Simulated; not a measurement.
# Co2Yb, a composed functional +U: a self-consistent calculation at fixed positions

Program: an electronic-structure code (development build), plane waves with its own PAW datasets. The cell is a known structure type with other elements put in, at an estimated volume. It was generated, and needn't be a real material.

## Input

Lengths are in Å, energies in eV and positions fractional. Keys for the starting density, mixing and convergence are left out.

```yaml
crystal:
  lattice:
    - [0.0, 3.74940965, 0.0]
    - [3.74940965, 0.0, 0.0]
    - [1.87470483, 1.87470483, -4.47997328]
  atoms:
    - { symbol: Co, position: [0.75, 0.25, 0.5] }
    - { symbol: Co, position: [0.25, 0.75, 0.5] }
    - { symbol: Yb, position: [0.0, 0.0, 0.0] }
kpoints:
  mp_grid: { grid: [5, 5, 4], shift: [0.0, 0.0, 0.5] }
magnetization:
  spin_polarized: false
scf:
  occupations: { method: fermi_dirac }
hamiltonian:
  pseudopotentials: { kind: paw }
  xc: { exchange: r2scan, correlation: pbesol }
  hubbard:
    projectors: all-electron-ortho-atomic
    sites:
      - { species: Co, l: d, u_eff: 3.03 }
      - { species: Yb, l: f, u_eff: 5.27 }
basis:
  ecutwfc: 500
```

## Result

- Free energy: -24081.2921 eV per cell, -8027.0974 eV per atom (its zero depends on the PAW datasets)
- Energy extrapolated to zero smearing: -24081.2779 eV per cell
- Valence electrons: 58
- k-points at the start of the run: 30
- Spin: not polarised

Electrons near each atom are the smooth valence density's integral over a sphere (radii in Å: Co 1.39, Yb 1.40). The spheres may overlap, only waves up to 11 Å⁻¹ are summed, and the values aren't ionic charges.

| Atom | Electrons |
|---|---|
| Co 1 | 16.37 |
| Co 2 | 16.37 |
| Yb 3 | 22.11 |

Eigenvalues of the Hubbard occupation matrices (for one spin):

- Co 1 3d: 0.26 0.86 0.95 0.95 0.95
- Co 2 3d: 0.26 0.86 0.95 0.95 0.95
- Yb 3 4f: 0.99 0.99 0.99 0.99 0.99 1.00 1.00

Long-wave Fourier components of the smooth valence density, as the integral over the cell of the density times exp(-iG·r), in electrons:

| h k l | d, Å | Re | Im |
|---|---|---|---|
| 0 0 1 | 4.480 | -9.72 | 0.00 |
| 0 1 0 | 3.459 | 17.8 | 0.00 |
| 0 1 1 | 3.459 | 17.8 | 0.00 |
| 1 0 0 | 3.459 | 17.8 | 0.00 |
| 1 0 1 | 3.459 | 17.8 | 0.00 |
| 1 1 1 | 2.651 | -8.24 | 0.00 |
| 1 -1 0 | 2.651 | -8.23 | 0.00 |
| 0 1 2 | 2.336 | 13.9 | 0.00 |
| 0 1 -1 | 2.336 | 13.9 | 0.00 |
| 1 0 2 | 2.336 | 13.9 | 0.00 |
| 1 0 -1 | 2.336 | 13.9 | 0.00 |
| 1 1 0 | 2.282 | 35.0 | 0.00 |
| 1 1 2 | 2.282 | 35.0 | 0.00 |
| 1 -1 1 | 2.282 | 35.0 | 0.00 |

This state isn't known to be the ground state. Spin polarisation was switched off, and a magnetic state may lie much lower.
